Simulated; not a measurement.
# W, r2SCAN: a self-consistent calculation at fixed positions

Program: an electronic-structure code (development build), plane waves with its own PAW datasets. The cell matches entry 9006501 of the Crystallography Open Database, at 0.980 times its volume per atom.

## Input

Lengths are in Å, energies in eV and positions fractional. Keys for the starting density, mixing and convergence are left out.

```yaml
crystal:
  lattice:
    - [-1.59070794, 1.59070794, 1.59070794]
    - [1.59070794, -1.59070794, 1.59070794]
    - [1.59070794, 1.59070794, -1.59070794]
  atoms:
    - { symbol: W, position: [0.0, 0.0, 0.0] }
kpoints:
  mp_grid: { grid: [8, 8, 8], shift: [0.0, 0.0, 0.0] }
magnetization:
  spin_polarized: false
scf:
  occupations: { method: fermi_dirac }
  lower_state_search: "off"
hamiltonian:
  pseudopotentials: { kind: paw }
  xc: r2scan
basis:
  ecutwfc: 500
```

## Result

- Free energy: -10397.3035 eV per cell, -10397.3035 eV per atom (its zero depends on the PAW datasets)
- Energy extrapolated to zero smearing: -10397.3007 eV per cell
- Valence electrons: 14
- k-points at the start of the run: 29
- Spin: not polarised

Electrons near each atom are the smooth valence density's integral over a sphere (radii in Å: W 1.40). The spheres may overlap, only waves up to 11 Å⁻¹ are summed, and the values aren't ionic charges.

| Atom | Electrons |
|---|---|
| W 1 | 12.62 |

Long-wave Fourier components of the smooth valence density, as its integral over the cell times exp(-iG·r), in electrons:

| h k l | d, Å | Re | Im |
|---|---|---|---|
| 0 0 1 | 2.250 | 4.82 | 0.00 |
| 0 1 0 | 2.250 | 4.82 | 0.00 |
| 0 1 -1 | 2.250 | 4.82 | 0.00 |
| 1 0 0 | 2.250 | 4.82 | 0.00 |
| 1 0 -1 | 2.250 | 4.82 | 0.00 |
| 1 -1 0 | 2.250 | 4.82 | 0.00 |
| 1 1 -1 | 1.591 | 2.16 | 0.00 |
| 1 -1 1 | 1.591 | 2.16 | 0.00 |
| 1 -1 -1 | 1.591 | 2.16 | 0.00 |
| 0 1 1 | 1.299 | 1.04 | 0.00 |
| 0 1 -2 | 1.299 | 1.04 | 0.00 |
| 1 0 1 | 1.299 | 1.04 | 0.00 |
| 1 0 -2 | 1.299 | 1.04 | 0.00 |
| 1 -2 0 | 1.299 | 1.04 | 0.00 |

This state isn't known to be the ground state.
